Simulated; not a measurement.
# Rb4Se6Ge2, PBE: a self-consistent calculation at fixed positions

Program: an electronic-structure code (development build), plane waves with its own PAW datasets. The cell is a slab in vacuum. It was generated, and needn't be a real material.

## Input

Lengths are in Å, energies in eV and positions fractional. Keys for the starting density, mixing and convergence are left out.

```yaml
crystal:
  lattice:
    - [9.050106, 0.0, 0.0]
    - [-2.245528, -7.164588, 0.0]
    - [0.0, 0.0, 15.709966]
  atoms:
    - { symbol: Rb, position: [0.854611, 0.385064, 0.068234] }
    - { symbol: Rb, position: [0.291224, 0.413547, 0.192902] }
    - { symbol: Se, position: [0.702998, 0.66653, 0.180199] }
    - { symbol: Se, position: [0.43904, 0.10739, 0.091823] }
    - { symbol: Ge, position: [0.902943, 0.900526, 0.169107] }
    - { symbol: Ge, position: [0.251718, 0.854363, 0.09454] }
    - { symbol: Se, position: [0.167688, 0.792552, 0.237772] }
    - { symbol: Se, position: [0.00143, 0.959218, 0.026437] }
    - { symbol: Rb, position: [0.849881, 0.517022, 0.367603] }
    - { symbol: Rb, position: [0.545325, 0.952336, 0.306089] }
    - { symbol: Se, position: [0.937061, 0.175324, 0.253757] }
    - { symbol: Se, position: [0.226805, 0.580251, 0.029226] }
kpoints:
  mp_grid: { grid: [2, 3, 1], shift: [0.5, 0.0, 0.0] }
magnetization:
  spin_polarized: false
scf:
  occupations: { method: fermi_dirac }
  lower_state_search: "off"
hamiltonian:
  pseudopotentials: { kind: paw }
  xc: pbe
basis:
  ecutwfc: 420
```

## Result

- Free energy: -54480.8167 eV per cell, -4540.0681 eV per atom (its zero depends on the PAW datasets)
- Energy extrapolated to zero smearing: -54480.8127 eV per cell
- Valence electrons: 160
- k-points at the start of the run: 3
- Spin: not polarised

Electrons near each atom are the smooth valence density's integral over a sphere (radii in Å: Rb 1.40, Se 1.40, Ge 1.40). The spheres may overlap, only waves up to 11 Å⁻¹ are summed, and the values aren't ionic charges.

| Atom | Electrons |
|---|---|
| Rb 1 | 7.45 |
| Rb 2 | 7.49 |
| Se 3 | 15.22 |
| Se 4 | 15.17 |
| Ge 5 | 13.14 |
| Ge 6 | 13.28 |
| Se 7 | 15.02 |
| Se 8 | 14.90 |
| Rb 9 | 7.43 |
| Rb 10 | 7.44 |
| Se 11 | 15.00 |
| Se 12 | 15.08 |

Long-wave Fourier components of the smooth valence density, as its integral over the cell times exp(-iG·r), in electrons:

| h k l | d, Å | Re | Im |
|---|---|---|---|
| 0 0 1 | 15.710 | 72.6 | -106 |
| 1 0 0 | 8.636 | 31.1 | -12.4 |
| 0 0 2 | 7.855 | -14.9 | -58.8 |
| 1 0 1 | 7.568 | 12.9 | -42.1 |
| 1 0 -1 | 7.568 | 10.2 | -5.10 |
| 0 1 0 | 7.165 | 22.2 | 27.5 |
| 1 -1 0 | 6.562 | -6.05 | -10.1 |
| 0 1 1 | 6.519 | 32.9 | -1.74 |
| 0 1 -1 | 6.519 | -4.00 | 31.3 |
| 1 -1 1 | 6.055 | -3.30 | -7.89 |
| 1 -1 -1 | 6.055 | 7.14 | -9.03 |
| 1 0 2 | 5.811 | -18.3 | -20.3 |
| 1 0 -2 | 5.811 | 10.0 | -18.2 |
| 0 1 2 | 5.293 | 9.34 | -19.1 |

This state isn't known to be the ground state.
